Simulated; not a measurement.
# Li4Br4, r2SCAN: a self-consistent calculation at fixed positions

Program: an electronic-structure code (development build), plane waves with its own PAW datasets. The cell is a known structure type with other elements put in, at an estimated volume. It was generated, and needn't be a real material.

## Input

Lengths are in Å, energies in eV and positions fractional. Keys for the starting density, mixing and convergence are left out.

```yaml
crystal:
  lattice:
    - [3.790084, 0.0, 0.0]
    - [0.0, 6.498982, 0.0]
    - [-0.056752, 0.0, 6.379056]
  atoms:
    - { symbol: Li, position: [0.132, 0.5019, 0.45797] }
    - { symbol: Li, position: [0.632, 0.0019, 0.45797] }
    - { symbol: Li, position: [0.132, 0.4981, 0.95798] }
    - { symbol: Li, position: [0.632, 0.9981, 0.95797] }
    - { symbol: Br, position: [0.13069, 0.16775, 0.70856] }
    - { symbol: Br, position: [0.63069, 0.66775, 0.70856] }
    - { symbol: Br, position: [0.13069, 0.83225, 0.20856] }
    - { symbol: Br, position: [0.63069, 0.33225, 0.20856] }
kpoints:
  mp_grid: { grid: [5, 3, 3], shift: [0.5, 0.0, 0.5] }
magnetization:
  spin_polarized: false
scf:
  occupations: { method: cold, width: 0.0997 }
  lower_state_search: "off"
hamiltonian:
  pseudopotentials: { kind: paw }
  xc: r2scan
basis:
  ecutwfc: 500
```

## Result

- Free energy: -12005.7403 eV per cell, -1500.7175 eV per atom (its zero depends on the PAW datasets)
- Energy extrapolated to zero smearing: -12005.7403 eV per cell
- Valence electrons: 40
- k-points at the start of the run: 16
- Spin: not polarised

Electrons near each atom are the smooth valence density's integral over a sphere (radii in Å: Li 1.40, Br 1.40). The spheres may overlap, only waves up to 11 Å⁻¹ are summed, and the values aren't ionic charges.

| Atom | Electrons |
|---|---|
| Li 1 | 2.61 |
| Li 2 | 2.61 |
| Li 3 | 2.61 |
| Li 4 | 2.61 |
| Br 5 | 6.18 |
| Br 6 | 6.18 |
| Br 7 | 6.18 |
| Br 8 | 6.18 |

Long-wave Fourier components of the smooth valence density, as the integral over the cell of the density times exp(-iG·r), in electrons:

| h k l | d, Å | Re | Im |
|---|---|---|---|
| 1 1 0 | 3.274 | -0.56 | 0.70 |
| 1 -1 0 | 3.274 | -0.56 | 0.70 |
| 0 2 0 | 3.249 | 0.70 | 0.00 |
| 0 0 2 | 3.189 | -4.83 | -2.70 |
| 1 1 -1 | 2.922 | -4.58 | 8.41 |
| 1 -1 -1 | 2.922 | 4.58 | -8.41 |
| 1 1 1 | 2.904 | 7.96 | -5.10 |
| 1 -1 1 | 2.904 | -7.96 | 5.10 |
| 0 2 1 | 2.896 | 8.92 | 2.56 |
| 0 2 -1 | 2.896 | -8.92 | 2.56 |
| 1 1 -2 | 2.293 | -1.98 | 8.94 |
| 1 -1 -2 | 2.293 | -1.98 | 8.94 |
| 0 2 2 | 2.276 | 7.91 | 4.59 |
| 0 2 -2 | 2.276 | 7.91 | -4.59 |

This state isn't known to be the ground state.
